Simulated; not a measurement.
# Sn4P4Li3Sb3, a composed functional: a self-consistent calculation at fixed positions

Program: an electronic-structure code (development build), plane waves with its own PAW datasets. The cell is a stack of two films. It was generated, and needn't be a real material.

## Input

Lengths are in Å, energies in eV and positions fractional. Keys for the starting density, mixing and convergence are left out.

```yaml
crystal:
  lattice:
    - [3.965706, 0.071283, -0.206535]
    - [-1.921908, -3.621949, 0.134344]
    - [-1.215114, -0.252033, 21.85315]
  atoms:
    - { symbol: Sn, position: [0.009294, 0.880641, 0.044558] }
    - { symbol: Sn, position: [0.305663, 0.441516, 0.179567] }
    - { symbol: Sn, position: [0.621989, 0.056587, 0.326824] }
    - { symbol: Sn, position: [0.92292, 0.647525, 0.468525] }
    - { symbol: P, position: [0.727262, 0.257286, 0.094958] }
    - { symbol: P, position: [0.023578, 0.848698, 0.241813] }
    - { symbol: P, position: [0.286629, 0.453004, 0.386029] }
    - { symbol: P, position: [0.620788, 0.031398, 0.524724] }
    - { symbol: Li, position: [0.557969, 0.519022, 0.680081] }
    - { symbol: Li, position: [0.256331, 0.858871, 0.817756] }
    - { symbol: Li, position: [0.030057, 0.251461, 0.961926] }
    - { symbol: Sb, position: [0.173127, 0.873752, 0.619529] }
    - { symbol: Sb, position: [0.897531, 0.228017, 0.746243] }
    - { symbol: Sb, position: [0.603904, 0.561944, 0.886597] }
kpoints:
  mp_grid: { grid: [5, 5, 1], shift: [0.0, 0.0, 0.0] }
magnetization:
  spin_polarized: false
scf:
  occupations: { method: fermi_dirac }
  lower_state_search: "off"
hamiltonian:
  pseudopotentials: { kind: paw }
  xc:
    exchange: { pbe: { weight: 1.0, kappa: 0.556, mu: 0.1088 } }
    correlation: lda
basis:
  ecutwfc: 420
```

## Result

- Free energy: -46859.0786 eV per cell, -3347.0770 eV per atom (its zero depends on the PAW datasets)
- Energy extrapolated to zero smearing: -46858.9636 eV per cell
- Valence electrons: 130
- k-points at the start of the run: 13
- Spin: not polarised

Electrons near each atom are the smooth valence density's integral over a sphere (radii in Å: Sn 1.40, P 1.39, Li 1.40, Sb 1.40). The spheres may overlap, only waves up to 11 Å⁻¹ are summed, and the values aren't ionic charges.

| Atom | Electrons |
|---|---|
| Sn 1 | 12.40 |
| Sn 2 | 12.29 |
| Sn 3 | 12.27 |
| Sn 4 | 12.29 |
| P 5 | 4.60 |
| P 6 | 4.48 |
| P 7 | 4.53 |
| P 8 | 4.45 |
| Li 9 | 3.04 |
| Li 10 | 2.85 |
| Li 11 | 2.92 |
| Sb 12 | 13.02 |
| Sb 13 | 13.07 |
| Sb 14 | 13.07 |

Long-wave Fourier components of the smooth valence density, as its integral over the cell times exp(-iG·r), in electrons:

| h k l | d, Å | Re | Im |
|---|---|---|---|
| 0 0 1 | 21.757 | -2.13 | -0.68 |
| 0 0 2 | 10.879 | -2.73 | -2.40 |
| 0 0 3 | 7.253 | -0.54 | -4.59 |
| 0 0 4 | 5.439 | -4.09 | 0.56 |
| 0 0 5 | 4.351 | -5.77 | -5.30 |
| 0 0 6 | 3.626 | 3.00 | -5.30 |
| 0 1 0 | 3.586 | 1.00 | 6.33 |
| 0 1 1 | 3.550 | -8.14 | -6.22 |
| 0 1 -1 | 3.528 | -6.11 | -4.82 |
| 1 -1 -1 | 3.471 | 16.4 | 7.33 |
| 1 0 -1 | 3.463 | 2.64 | -6.94 |
| 1 0 0 | 3.460 | 11.9 | 4.30 |
| 1 -1 0 | 3.458 | 2.99 | -7.43 |
| 0 1 2 | 3.426 | 1.66 | 11.8 |

This state isn't known to be the ground state.
